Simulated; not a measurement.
# Sn2LaNi2, PBE: a self-consistent calculation at fixed positions

Program: an electronic-structure code (development build), plane waves with its own PAW datasets. The cell is strained, with displaced atoms. It was generated, and needn't be a real material.

## Input

Lengths are in Å, energies in eV and positions fractional. Keys for the starting density, mixing and convergence are left out.

```yaml
crystal:
  lattice:
    - [-0.002291, 4.455152, 0.000526]
    - [4.458319, -0.002291, -0.002935]
    - [2.231366, 2.22583, -5.088989]
  atoms:
    - { symbol: Sn, position: [0.35906, 0.358602, 0.26009] }
    - { symbol: Sn, position: [0.600582, 0.638543, 0.749919] }
    - { symbol: La, position: [0.970316, 0.019268, 0.013783] }
    - { symbol: Ni, position: [0.781579, 0.268382, 0.491429] }
    - { symbol: Ni, position: [0.266865, 0.761429, 0.491946] }
kpoints:
  mp_grid: { grid: [5, 5, 4], shift: [0.5, 0.5, 0.0] }
magnetization:
  spin_polarized: false
scf:
  occupations: { method: fermi_dirac }
  lower_state_search: "off"
hamiltonian:
  pseudopotentials: { kind: paw }
  xc: pbe
basis:
  ecutwfc: 420
```

## Result

- Free energy: -29979.9915 eV per cell, -5995.9983 eV per atom (its zero depends on the PAW datasets)
- Energy extrapolated to zero smearing: -29979.9292 eV per cell
- Valence electrons: 75
- k-points at the start of the run: 51
- Spin: not polarised

Electrons near each atom are the smooth valence density's integral over a sphere (radii in Å: Sn 1.40, La 1.40, Ni 1.38). The spheres may overlap, only waves up to 11 Å⁻¹ are summed, and the values aren't ionic charges.

| Atom | Electrons |
|---|---|
| Sn 1 | 12.62 |
| Sn 2 | 12.55 |
| La 3 | 8.19 |
| Ni 4 | 17.68 |
| Ni 5 | 17.69 |

Long-wave Fourier components of the smooth valence density, as its integral over the cell times exp(-iG·r), in electrons:

| h k l | d, Å | Re | Im |
|---|---|---|---|
| 0 0 1 | 5.088 | -25.7 | -2.33 |
| 0 1 1 | 4.085 | -8.69 | -0.95 |
| 0 1 0 | 4.082 | -7.61 | -0.80 |
| 1 0 0 | 4.082 | -7.27 | -0.94 |
| 1 0 1 | 4.081 | -8.78 | -0.54 |
| 1 -1 0 | 3.153 | -7.05 | 4.95 |
| 1 1 1 | 3.150 | -6.18 | 7.08 |
| 0 1 2 | 2.701 | 12.8 | -1.49 |
| 1 0 -1 | 2.699 | 12.3 | 2.80 |
| 1 0 2 | 2.698 | 15.7 | 0.73 |
| 0 1 -1 | 2.698 | 15.5 | 0.27 |
| 1 -1 -1 | 2.681 | 29.8 | -1.46 |
| 1 1 2 | 2.679 | 28.6 | -3.99 |
| 1 -1 1 | 2.679 | 26.6 | 0.32 |

This state isn't known to be the ground state.
